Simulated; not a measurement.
# ScTi11O24, r2SCAN: a self-consistent calculation at fixed positions

Program: an electronic-structure code (development build), plane waves with its own PAW datasets. The cell is a crystal's, with a point defect. It was generated, and needn't be a real material.

## Input

Lengths are in Å, energies in eV and positions fractional. Keys for the starting density, mixing and convergence are left out.

```yaml
crystal:
  lattice:
    - [4.57388477, 4.57388477, 0.0]
    - [-4.57388477, 4.57388477, 0.0]
    - [0.0, 0.0, 8.85046703]
  atoms:
    - { symbol: Sc, position: [0.0, 0.0, 0.0] }
    - { symbol: Ti, position: [0.0, 0.0, 0.333333333] }
    - { symbol: Ti, position: [0.0, 0.0, 0.666666667] }
    - { symbol: Ti, position: [0.5, 0.5, 0.0] }
    - { symbol: Ti, position: [0.5, 0.5, 0.333333333] }
    - { symbol: Ti, position: [0.5, 0.5, 0.666666667] }
    - { symbol: Ti, position: [0.5, 0.0, 0.166666667] }
    - { symbol: Ti, position: [0.5, 0.0, 0.5] }
    - { symbol: Ti, position: [0.5, 0.0, 0.833333333] }
    - { symbol: Ti, position: [0.0, 0.5, 0.166666667] }
    - { symbol: Ti, position: [0.0, 0.5, 0.5] }
    - { symbol: Ti, position: [0.0, 0.5, 0.833333333] }
    - { symbol: O, position: [0.304, 0.0, 0.0], spin: 0.1667 }
    - { symbol: O, position: [0.304, 0.0, 0.333333333] }
    - { symbol: O, position: [0.304, 0.0, 0.666666667] }
    - { symbol: O, position: [0.804, 0.5, 0.0] }
    - { symbol: O, position: [0.804, 0.5, 0.333333333] }
    - { symbol: O, position: [0.804, 0.5, 0.666666667] }
    - { symbol: O, position: [0.696, 0.0, 0.0], spin: 0.1667 }
    - { symbol: O, position: [0.696, 0.0, 0.333333333] }
    - { symbol: O, position: [0.696, 0.0, 0.666666667] }
    - { symbol: O, position: [0.196, 0.5, 0.0] }
    - { symbol: O, position: [0.196, 0.5, 0.333333333] }
    - { symbol: O, position: [0.196, 0.5, 0.666666667] }
    - { symbol: O, position: [0.5, 0.696, 0.166666667] }
    - { symbol: O, position: [0.5, 0.696, 0.5] }
    - { symbol: O, position: [0.5, 0.696, 0.833333333] }
    - { symbol: O, position: [0.0, 0.196, 0.166666667], spin: 0.1667 }
    - { symbol: O, position: [0.0, 0.196, 0.5] }
    - { symbol: O, position: [0.0, 0.196, 0.833333333], spin: 0.1667 }
    - { symbol: O, position: [0.5, 0.304, 0.166666667] }
    - { symbol: O, position: [0.5, 0.304, 0.5] }
    - { symbol: O, position: [0.5, 0.304, 0.833333333] }
    - { symbol: O, position: [0.0, 0.804, 0.166666667], spin: 0.1667 }
    - { symbol: O, position: [0.0, 0.804, 0.5] }
    - { symbol: O, position: [0.0, 0.804, 0.833333333], spin: 0.1667 }
kpoints:
  mp_grid: { grid: [3, 3, 2], shift: [0.0, 0.0, 0.5] }
magnetization:
  spin_polarized: true
scf:
  occupations: { method: gaussian, width: 0.0125 }
hamiltonian:
  pseudopotentials: { kind: paw }
  xc: r2scan
basis:
  ecutwfc: 500
```

## Result

- Free energy: -43389.2074 eV per cell, -1205.2558 eV per atom (its zero depends on the PAW datasets)
- Energy extrapolated to zero smearing: -43389.2069 eV per cell
- Valence electrons: 287
- k-points at the start of the run: 4
- Spin: collinear

Electrons near each atom are the smooth valence density's integral over a sphere (radii in Å: Sc 1.40, Ti 1.40, O 0.95). The spheres may overlap, only waves up to 11 Å⁻¹ are summed, and the values aren't ionic charges. The spin moments are the program's own, from other spheres that don't overlap.

| Atom | Electrons | Spin moment, μB |
|---|---|---|
| Sc 1 | 11.03 | 0.00 |
| Ti 2 | 11.95 | 0.00 |
| Ti 3 | 11.95 | 0.00 |
| Ti 4 | 11.94 | 0.00 |
| Ti 5 | 11.94 | 0.00 |
| Ti 6 | 11.94 | 0.00 |
| Ti 7 | 11.95 | 0.00 |
| Ti 8 | 11.95 | 0.00 |
| Ti 9 | 11.95 | 0.00 |
| Ti 10 | 11.95 | 0.00 |
| Ti 11 | 11.94 | 0.00 |
| Ti 12 | 11.95 | 0.00 |
| O 13 | 5.81 | 0.01 |
| O 14 | 5.81 | 0.00 |
| O 15 | 5.81 | 0.00 |
| O 16 | 5.80 | 0.01 |
| O 17 | 5.81 | 0.00 |
| O 18 | 5.81 | 0.00 |
| O 19 | 5.81 | 0.01 |
| O 20 | 5.81 | 0.00 |
| O 21 | 5.81 | 0.00 |
| O 22 | 5.80 | 0.01 |
| O 23 | 5.81 | 0.00 |
| O 24 | 5.81 | 0.00 |
| O 25 | 5.80 | 0.01 |
| O 26 | 5.81 | 0.00 |
| O 27 | 5.80 | 0.01 |
| O 28 | 5.81 | 0.01 |
| O 29 | 5.81 | 0.00 |
| O 30 | 5.81 | 0.01 |
| O 31 | 5.80 | 0.01 |
| O 32 | 5.81 | 0.00 |
| O 33 | 5.80 | 0.01 |
| O 34 | 5.81 | 0.01 |
| O 35 | 5.81 | 0.00 |
| O 36 | 5.81 | 0.01 |

Long-wave Fourier components of the smooth valence density, as its integral over the cell times exp(-iG·r), in electrons:

| h k l | d, Å | Re | Im |
|---|---|---|---|
| 0 0 1 | 8.851 | -0.91 | 0.00 |
| 0 1 0 | 6.468 | -0.83 | 0.00 |
| 1 0 0 | 6.468 | -0.81 | 0.00 |
| 0 1 1 | 5.222 | -0.83 | 0.00 |
| 0 1 -1 | 5.222 | -0.83 | 0.00 |
| 1 0 1 | 5.222 | -0.87 | 0.00 |
| 1 0 -1 | 5.222 | -0.87 | 0.00 |
| 1 1 0 | 4.574 | -0.85 | 0.00 |
| 1 -1 0 | 4.574 | -0.85 | 0.00 |
| 0 0 2 | 4.425 | -0.89 | 0.00 |
| 1 1 1 | 4.063 | -0.85 | 0.00 |
| 1 1 -1 | 4.063 | -0.85 | 0.00 |
| 1 -1 1 | 4.063 | -0.85 | 0.00 |
| 1 -1 -1 | 4.063 | -0.85 | 0.00 |

This state isn't known to be the ground state.
